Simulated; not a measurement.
# Cl6IRb2, r2SCAN: a self-consistent calculation at fixed positions

Program: an electronic-structure code (development build), plane waves with its own PAW datasets. The cell is a known structure type with other elements put in, at an estimated volume. It was generated, and needn't be a real material.

## Input

Lengths are in Å, energies in eV and positions fractional. Keys for the starting density, mixing and convergence are left out.

```yaml
crystal:
  lattice:
    - [7.538557, 0.0, 0.0]
    - [-3.769279, 6.528583, 0.0]
    - [0.0, 0.0, 6.111797]
  atoms:
    - { symbol: Cl, position: [0.17, 0.83, 0.25] }
    - { symbol: Cl, position: [0.17, 0.34, 0.25] }
    - { symbol: Cl, position: [0.66, 0.83, 0.25] }
    - { symbol: Cl, position: [0.83, 0.17, 0.75] }
    - { symbol: Cl, position: [0.34, 0.17, 0.75] }
    - { symbol: Cl, position: [0.83, 0.66, 0.75] }
    - { symbol: I, position: [0.0, 0.0, 0.0] }
    - { symbol: Rb, position: [0.6667, 0.3333, 0.25] }
    - { symbol: Rb, position: [0.3333, 0.6667, 0.75] }
kpoints:
  mp_grid: { grid: [3, 3, 3], shift: [0.0, 0.0, 0.5] }
magnetization:
  spin_polarized: false
scf:
  occupations: { method: gaussian, width: 0.0878 }
  lower_state_search: "off"
hamiltonian:
  pseudopotentials: { kind: paw }
  xc: r2scan
basis:
  ecutwfc: 500
```

## Result

- Free energy: -20594.3427 eV per cell, -2288.2603 eV per atom (its zero depends on the PAW datasets)
- Energy extrapolated to zero smearing: -20594.3275 eV per cell
- Valence electrons: 77
- k-points at the start of the run: 10
- Spin: not polarised

Electrons near each atom are the smooth valence density's integral over a sphere (radii in Å: Cl 1.28, I 1.40, Rb 1.40). The spheres may overlap, only waves up to 11 Å⁻¹ are summed, and the values aren't ionic charges.

| Atom | Electrons |
|---|---|
| Cl 1 | 6.12 |
| Cl 2 | 6.12 |
| Cl 3 | 6.12 |
| Cl 4 | 6.12 |
| Cl 5 | 6.12 |
| Cl 6 | 6.12 |
| I 7 | 14.68 |
| Rb 8 | 7.42 |
| Rb 9 | 7.42 |

Long-wave Fourier components of the smooth valence density, as its integral over the cell times exp(-iG·r), in electrons:

| h k l | d, Å | Re | Im |
|---|---|---|---|
| 0 1 0 | 6.529 | 12.6 | 0.00 |
| 1 0 0 | 6.529 | 12.6 | 0.00 |
| 1 -1 0 | 6.529 | 12.6 | 0.00 |
| 0 0 1 | 6.112 | 14.4 | 0.00 |
| 0 1 1 | 4.462 | 11.6 | 0.00 |
| 0 1 -1 | 4.462 | 13.6 | 0.00 |
| 1 0 1 | 4.462 | 13.6 | 0.00 |
| 1 0 -1 | 4.462 | 11.6 | 0.00 |
| 1 -1 1 | 4.462 | 11.6 | 0.00 |
| 1 -1 -1 | 4.462 | 13.6 | 0.00 |
| 1 1 0 | 3.769 | 13.0 | 0.00 |
| 1 -2 0 | 3.769 | 13.0 | 0.00 |
| 2 -1 0 | 3.769 | 13.0 | 0.00 |
| 0 2 0 | 3.264 | -5.73 | 0.00 |

This state isn't known to be the ground state.
